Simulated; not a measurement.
# BiNaCl6, r2SCAN: a self-consistent calculation at fixed positions

Program: an electronic-structure code (development build), plane waves with its own PAW datasets. The cell is a known structure type with other elements put in, at an estimated volume. It was generated, and needn't be a real material.

## Input

Lengths are in Å, energies in eV and positions fractional. Keys for the starting density, mixing and convergence are left out.

```yaml
crystal:
  lattice:
    - [6.574559, 0.0, 0.0]
    - [-3.28728, 5.693739, 0.0]
    - [0.0, -3.795822, 6.075972]
  atoms:
    - { symbol: Bi, position: [0.0, 0.0, 0.0] }
    - { symbol: Na, position: [0.5, 0.0, 0.5] }
    - { symbol: Cl, position: [0.399, 0.214, 0.24] }
    - { symbol: Cl, position: [0.026, 0.425, 0.24] }
    - { symbol: Cl, position: [0.815, 0.841, 0.24] }
    - { symbol: Cl, position: [0.601, 0.786, 0.76] }
    - { symbol: Cl, position: [0.974, 0.575, 0.76] }
    - { symbol: Cl, position: [0.185, 0.159, 0.76] }
kpoints:
  mp_grid: { grid: [4, 4, 3], shift: [0.0, 0.5, 0.5] }
magnetization:
  spin_polarized: false
scf:
  occupations: { method: fermi_dirac, width: 0.0116 }
  lower_state_search: "off"
hamiltonian:
  pseudopotentials: { kind: paw }
  xc: r2scan
basis:
  ecutwfc: 500
```

## Result

- Free energy: -20408.5517 eV per cell, -2551.0690 eV per atom (its zero depends on the PAW datasets)
- Energy extrapolated to zero smearing: -20408.5517 eV per cell
- Valence electrons: 66
- k-points at the start of the run: 24
- Spin: not polarised

Electrons near each atom are the smooth valence density's integral over a sphere (radii in Å: Bi 1.40, Na 1.40, Cl 1.28). The spheres may overlap, only waves up to 11 Å⁻¹ are summed, and the values aren't ionic charges.

| Atom | Electrons |
|---|---|
| Bi 1 | 12.89 |
| Na 2 | 8.10 |
| Cl 3 | 6.22 |
| Cl 4 | 6.22 |
| Cl 5 | 6.22 |
| Cl 6 | 6.22 |
| Cl 7 | 6.22 |
| Cl 8 | 6.22 |

Long-wave Fourier components of the smooth valence density, as its integral over the cell times exp(-iG·r), in electrons:

| h k l | d, Å | Re | Im |
|---|---|---|---|
| 0 0 1 | 6.076 | 6.56 | 0.00 |
| 0 1 -1 | 5.435 | 10.4 | 0.00 |
| 1 0 0 | 5.435 | 10.4 | 0.00 |
| 1 -1 0 | 5.435 | 10.4 | 0.00 |
| 0 1 0 | 4.829 | 17.2 | 0.00 |
| 1 0 -1 | 4.829 | 17.2 | 0.00 |
| 1 -1 1 | 4.829 | 17.2 | 0.00 |
| 1 0 1 | 3.558 | 17.6 | 0.00 |
| 1 -1 -1 | 3.558 | 17.6 | 0.00 |
| 0 1 -2 | 3.558 | 17.6 | 0.00 |
| 1 1 -1 | 3.287 | 4.94 | 0.00 |
| 1 -2 1 | 3.287 | 4.94 | 0.00 |
| 2 -1 0 | 3.287 | 4.94 | 0.00 |
| 0 1 1 | 3.070 | -3.25 | 0.00 |

This state isn't known to be the ground state.
